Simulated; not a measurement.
# P2Pd2Sr, a composed functional: a self-consistent calculation at fixed positions

Program: an electronic-structure code (development build), plane waves with its own PAW datasets. The cell is strained, with displaced atoms. It was generated, and needn't be a real material.

## Input

Lengths are in Å, energies in eV and positions fractional. Keys for the starting density, mixing and convergence are left out.

```yaml
crystal:
  lattice:
    - [-0.010509, 4.242861, -0.006498]
    - [4.308534, -0.010509, -0.026018]
    - [2.178825, 2.123621, -4.943148]
  atoms:
    - { symbol: P, position: [0.363621, 0.32711, 0.271053] }
    - { symbol: P, position: [0.652331, 0.615608, 0.762305] }
    - { symbol: Pd, position: [0.763962, 0.264692, 0.524743], spin: 1.0 }
    - { symbol: Pd, position: [0.212953, 0.791212, 0.492749], spin: -1.0 }
    - { symbol: Sr, position: [0.002259, 0.019394, 0.00384] }
kpoints:
  mp_grid: { grid: [3, 3, 2], shift: [0, 0, 0] }
magnetization:
  spin_polarized: true
scf:
  occupations: { method: gaussian, width: 0.0279 }
hamiltonian:
  pseudopotentials: { kind: paw }
  xc: { exchange: pbe, correlation: pbe, exx: { coeff: 0.43 } }
basis:
  ecutwfc: 420
```

## Result

The hybrid ran on the mesh above. Its free energy and density were then corrected to a 5×5×4 mesh, by adding the change that a PBE run showed between the two meshes.

- Free energy: -19018.0957 eV per cell, -3803.6191 eV per atom (its zero depends on the PAW datasets)
- Valence electrons: 56
- k-points at the start of the run: 10
- Spin: collinear
- Total spin moment of the cell: about -0.1 μB

Electrons near each atom are the smooth valence density's integral over a sphere (radii in Å: P 1.39, Pd 1.40, Sr 1.40). The spheres may overlap, only waves up to 11 Å⁻¹ are summed, and the values aren't ionic charges. The spin moments are the program's own, from other spheres that don't overlap.

| Atom | Electrons | Spin moment, μB |
|---|---|---|
| P 1 | 4.92 | -0.01 |
| P 2 | 4.78 | -0.01 |
| Pd 3 | 17.61 | -0.02 |
| Pd 4 | 17.78 | -0.03 |
| Sr 5 | 8.08 | 0.00 |

Long-wave Fourier components of the smooth valence density, as its integral over the cell times exp(-iG·r), in electrons:

| h k l | d, Å | Re | Im |
|---|---|---|---|
| 0 0 1 | 4.927 | -23.2 | 1.51 |
| 0 1 1 | 3.965 | 2.26 | -1.31 |
| 0 1 0 | 3.930 | 4.98 | -1.76 |
| 1 0 1 | 3.901 | -5.27 | 0.27 |
| 1 0 0 | 3.893 | 7.09 | 0.42 |
| 1 -1 0 | 3.030 | -14.2 | -6.00 |
| 1 1 1 | 3.015 | -14.9 | 3.03 |
| 0 1 2 | 2.627 | 3.03 | -0.03 |
| 1 0 2 | 2.601 | 12.6 | -0.90 |
| 0 1 -1 | 2.597 | 1.80 | 0.62 |
| 1 0 -1 | 2.593 | 4.43 | -0.02 |
| 1 -1 -1 | 2.588 | 23.0 | 6.61 |
| 1 1 2 | 2.584 | 23.3 | -4.91 |
| 1 -1 1 | 2.574 | 22.5 | 4.07 |

This state isn't known to be the ground state.
